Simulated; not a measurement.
# Ge2Au2Sr, HSE06: a self-consistent calculation at fixed positions

Program: an electronic-structure code (development build), plane waves with its own PAW datasets. The cell is a known structure type with other elements put in, at an estimated volume. It was generated, and needn't be a real material.

## Input

Lengths are in Å, energies in eV and positions fractional. Keys for the starting density, mixing and convergence are left out.

```yaml
crystal:
  lattice:
    - [0.0, 4.483099, 0.0]
    - [4.483099, 0.0, 0.0]
    - [2.241549, 2.241549, -5.465351]
  atoms:
    - { symbol: Ge, position: [0.386, 0.386, 0.228] }
    - { symbol: Ge, position: [0.614, 0.614, 0.772] }
    - { symbol: Au, position: [0.75, 0.25, 0.5] }
    - { symbol: Au, position: [0.25, 0.75, 0.5] }
    - { symbol: Sr, position: [0.0, 0.0, 0.0] }
kpoints:
  mp_grid: { grid: [3, 3, 2], shift: [0, 0, 0] }
magnetization:
  spin_polarized: false
scf:
  occupations: { method: cold, width: 0.0191 }
hamiltonian:
  pseudopotentials: { kind: paw }
  xc: hse06
basis:
  ecutwfc: 420
```

## Result

The hybrid ran on the mesh above. Its free energy and density were then corrected to a 4×4×4 mesh, by adding the change that a PBE run showed between the two meshes.

- Free energy: -38445.2755 eV per cell, -7689.0551 eV per atom (its zero depends on the PAW datasets)
- Valence electrons: 76
- k-points at the start of the run: 8
- Spin: not polarised

Electrons near each atom are the smooth valence density's integral over a sphere (radii in Å: Ge 1.40, Au 1.40, Sr 1.40). The spheres may overlap, only waves up to 11 Å⁻¹ are summed, and the values aren't ionic charges.

| Atom | Electrons |
|---|---|
| Ge 1 | 12.96 |
| Ge 2 | 12.96 |
| Au 3 | 17.87 |
| Au 4 | 17.87 |
| Sr 5 | 7.96 |

Long-wave Fourier components of the smooth valence density, as its integral over the cell times exp(-iG·r), in electrons:

| h k l | d, Å | Re | Im |
|---|---|---|---|
| 0 0 1 | 5.465 | -21.7 | 0.00 |
| 0 1 0 | 4.148 | -10.7 | 0.00 |
| 0 1 1 | 4.148 | -10.7 | 0.00 |
| 1 0 0 | 4.148 | -10.7 | 0.00 |
| 1 0 1 | 4.148 | -10.7 | 0.00 |
| 1 1 1 | 3.170 | 0.16 | 0.00 |
| 1 -1 0 | 3.170 | 0.15 | 0.00 |
| 0 1 2 | 2.828 | 14.4 | 0.00 |
| 0 1 -1 | 2.828 | 14.4 | 0.00 |
| 1 0 2 | 2.828 | 14.4 | 0.00 |
| 1 0 -1 | 2.828 | 14.4 | 0.00 |
| 1 1 0 | 2.742 | 28.2 | 0.00 |
| 1 1 2 | 2.742 | 28.2 | 0.00 |
| 1 -1 1 | 2.742 | 28.2 | 0.00 |

This state isn't known to be the ground state.
